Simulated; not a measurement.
# Ir4Ca2Ni, r2SCAN: a self-consistent calculation at fixed positions

Program: an electronic-structure code (development build), plane waves with its own PAW datasets. The cell is a crystal's, with a point defect. It was generated, and needn't be a real material.

## Input

Lengths are in Å, energies in eV and positions fractional. Keys for the starting density, mixing and convergence are left out.

```yaml
crystal:
  lattice:
    - [-2.212945, 6.448509, 5.129207]
    - [4.320055, -0.038957, 0.00474]
    - [2.135031, 2.07541, -5.067206]
  atoms:
    - { symbol: Ir, position: [0.373363, 0.279216, 0.873564] }
    - { symbol: Ir, position: [0.871112, 0.249091, 0.38237] }
    - { symbol: Ir, position: [0.136189, 0.764942, 0.632222] }
    - { symbol: Ir, position: [0.617682, 0.739231, 0.107031] }
    - { symbol: Ca, position: [0.989604, 0.998573, 0.986126] }
    - { symbol: Ca, position: [0.505816, 0.978633, 0.531534] }
    - { symbol: Ni, position: [0.701689, 0.442732, 0.769642] }
kpoints:
  mp_grid: { grid: [3, 5, 4], shift: [0.5, 0.5, 0.5] }
magnetization:
  spin_polarized: false
scf:
  occupations: { method: fermi_dirac }
  lower_state_search: "off"
hamiltonian:
  pseudopotentials: { kind: paw }
  xc: r2scan
basis:
  ecutwfc: 500
```

## Result

- Free energy: -57275.5148 eV per cell, -8182.2164 eV per atom (its zero depends on the PAW datasets)
- Energy extrapolated to zero smearing: -57275.2567 eV per cell
- Valence electrons: 106
- k-points at the start of the run: 30
- Spin: not polarised

Electrons near each atom are the smooth valence density's integral over a sphere (radii in Å: Ir 1.40, Ca 1.40, Ni 1.38). The spheres may overlap, only waves up to 11 Å⁻¹ are summed, and the values aren't ionic charges.

| Atom | Electrons |
|---|---|
| Ir 1 | 15.53 |
| Ir 2 | 15.48 |
| Ir 3 | 15.50 |
| Ir 4 | 15.52 |
| Ca 5 | 8.31 |
| Ca 6 | 8.41 |
| Ni 7 | 17.12 |

Long-wave Fourier components of the smooth valence density, as its integral over the cell times exp(-iG·r), in electrons:

| h k l | d, Å | Re | Im |
|---|---|---|---|
| 1 0 0 | 7.901 | -6.63 | 16.2 |
| 0 0 1 | 5.269 | 3.05 | 20.6 |
| 1 0 -1 | 5.085 | -25.9 | 8.09 |
| 0 1 0 | 3.979 | -2.56 | -4.24 |
| 1 -1 -1 | 3.972 | 2.33 | -0.92 |
| 2 0 0 | 3.950 | -0.46 | -8.10 |
| 1 0 1 | 3.910 | -2.27 | -3.52 |
| 1 -1 0 | 3.809 | 0.92 | -12.1 |
| 0 1 1 | 3.753 | -0.56 | -11.7 |
| 2 0 -1 | 3.692 | -8.56 | 10.4 |
| 2 -1 -1 | 3.375 | 3.83 | -13.2 |
| 1 1 0 | 3.344 | 12.6 | -12.0 |
| 2 -1 0 | 3.061 | -15.8 | 0.63 |
| 1 1 1 | 3.006 | -16.4 | 9.01 |

This state isn't known to be the ground state.
